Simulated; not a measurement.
# K2InTaO6, r2SCAN: a self-consistent calculation at fixed positions

Program: an electronic-structure code (development build), plane waves with its own PAW datasets. The cell is disordered. It was generated, and needn't be a real material.

## Input

Lengths are in Å, energies in eV and positions fractional. Keys for the starting density, mixing and convergence are left out.

```yaml
crystal:
  lattice:
    - [6.164503, -0.601306, -0.439558]
    - [-0.300998, 4.747528, -0.024603]
    - [-0.719479, -0.756492, 5.427331]
  atoms:
    - { symbol: K, position: [0.162565, 0.79064, 0.445592] }
    - { symbol: K, position: [0.27518, 0.219476, 0.036121] }
    - { symbol: In, position: [0.958288, 0.58906, 0.856329] }
    - { symbol: Ta, position: [0.563851, 0.760279, 0.894929] }
    - { symbol: O, position: [0.309935, 0.350412, 0.600672] }
    - { symbol: O, position: [0.003243, 0.243305, 0.342228] }
    - { symbol: O, position: [0.847187, 0.17734, 0.980113] }
    - { symbol: O, position: [0.745476, 0.053213, 0.363071] }
    - { symbol: O, position: [0.528247, 0.605498, 0.397874] }
    - { symbol: O, position: [0.798363, 0.474087, 0.168369] }
kpoints:
  mp_grid: { grid: [3, 4, 4], shift: [0.0, 0.0, 0.5] }
magnetization:
  spin_polarized: false
scf:
  occupations: { method: fermi_dirac }
  lower_state_search: "off"
hamiltonian:
  pseudopotentials: { kind: paw }
  xc: r2scan
basis:
  ecutwfc: 500
```

## Result

- Free energy: -22032.9541 eV per cell, -2203.2954 eV per atom (its zero depends on the PAW datasets)
- Energy extrapolated to zero smearing: -22032.8487 eV per cell
- Valence electrons: 80
- k-points at the start of the run: 24
- Spin: not polarised

Electrons near each atom are the smooth valence density's integral over a sphere (radii in Å: K 1.40, In 1.40, Ta 1.40, O 0.95). The spheres may overlap, only waves up to 11 Å⁻¹ are summed, and the values aren't ionic charges.

| Atom | Electrons |
|---|---|
| K 1 | 7.99 |
| K 2 | 7.98 |
| In 3 | 11.51 |
| Ta 4 | 10.60 |
| O 5 | 5.41 |
| O 6 | 5.37 |
| O 7 | 5.50 |
| O 8 | 5.31 |
| O 9 | 5.33 |
| O 10 | 5.40 |

Long-wave Fourier components of the smooth valence density, as its integral over the cell times exp(-iG·r), in electrons:

| h k l | d, Å | Re | Im |
|---|---|---|---|
| 1 0 0 | 5.992 | 6.34 | 4.30 |
| 0 0 1 | 5.354 | 7.09 | -2.46 |
| 0 1 0 | 4.630 | -9.91 | 0.83 |
| 1 0 -1 | 4.492 | -1.83 | 11.6 |
| 1 -1 0 | 4.052 | 1.48 | 7.74 |
| 0 1 -1 | 3.835 | 6.91 | 2.93 |
| 1 0 1 | 3.629 | 5.83 | 7.38 |
| 1 1 0 | 3.369 | -5.18 | -7.41 |
| 0 1 1 | 3.243 | -10.3 | -6.47 |
| 1 -1 1 | 3.238 | 0.14 | -2.60 |
| 1 -1 -1 | 3.225 | -4.68 | -2.53 |
| 1 1 -1 | 3.223 | -8.09 | 2.90 |
| 2 0 0 | 2.996 | -0.51 | 3.70 |
| 2 0 -1 | 2.887 | 4.08 | 1.25 |

This state isn't known to be the ground state.
